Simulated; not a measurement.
# Pd4Na2, PBE: a self-consistent calculation at fixed positions

Program: an electronic-structure code (development build), plane waves with its own PAW datasets. The cell is a known structure type with other elements put in, then strained and with its atoms displaced. It was generated, and needn't be a real material.

## Input

Lengths are in Å, energies in eV and positions fractional. Keys for the starting density, mixing and convergence are left out.

```yaml
crystal:
  lattice:
    - [0.031768, 3.784965, 3.625426]
    - [3.811546, -0.032109, 3.689302]
    - [3.778482, 3.815777, 0.000955]
  atoms:
    - { symbol: Pd, position: [0.476184, 0.524548, 0.509213] }
    - { symbol: Pd, position: [0.959675, 0.493389, 0.522827] }
    - { symbol: Pd, position: [0.47158, 0.535881, 0.003622] }
    - { symbol: Pd, position: [0.525407, 0.026789, 0.447176] }
    - { symbol: Na, position: [0.078958, 0.165719, 0.125428] }
    - { symbol: Na, position: [0.835961, 0.817346, 0.933154] }
kpoints:
  mp_grid: { grid: [4, 4, 4], shift: [0.5, 0.0, 0.5] }
magnetization:
  spin_polarized: false
scf:
  occupations: { method: fermi_dirac }
  lower_state_search: "off"
hamiltonian:
  pseudopotentials: { kind: paw }
  xc: pbe
basis:
  ecutwfc: 420
```

## Result

- Free energy: -30864.6757 eV per cell, -5144.1126 eV per atom (its zero depends on the PAW datasets)
- Energy extrapolated to zero smearing: -30864.6145 eV per cell
- Valence electrons: 90
- k-points at the start of the run: 32
- Spin: not polarised

Electrons near each atom are the smooth valence density's integral over a sphere (radii in Å: Pd 1.40, Na 1.40). The spheres may overlap, only waves up to 11 Å⁻¹ are summed, and the values aren't ionic charges.

| Atom | Electrons |
|---|---|
| Pd 1 | 17.37 |
| Pd 2 | 17.37 |
| Pd 3 | 17.37 |
| Pd 4 | 17.32 |
| Na 5 | 8.39 |
| Na 6 | 8.44 |

Long-wave Fourier components of the smooth valence density, as its integral over the cell times exp(-iG·r), in electrons:

| h k l | d, Å | Re | Im |
|---|---|---|---|
| 0 1 0 | 4.379 | -21.7 | 2.82 |
| 1 1 1 | 4.329 | 17.1 | 0.53 |
| 0 0 1 | 4.327 | -15.7 | -4.43 |
| 1 0 0 | 4.279 | -18.2 | 4.09 |
| 1 0 1 | 3.816 | 2.92 | 0.22 |
| 0 1 1 | 3.779 | -1.62 | -2.88 |
| 1 1 0 | 3.656 | -2.58 | -1.55 |
| 1 -1 0 | 2.685 | 10.6 | 7.48 |
| 1 1 2 | 2.685 | -12.0 | -5.21 |
| 0 1 -1 | 2.663 | 12.0 | 10.7 |
| 1 2 1 | 2.651 | -11.0 | -5.11 |
| 2 1 1 | 2.618 | -12.1 | 0.55 |
| 1 0 -1 | 2.605 | 10.5 | -3.39 |
| 1 -1 1 | 2.305 | 28.3 | 5.11 |

This state isn't known to be the ground state.
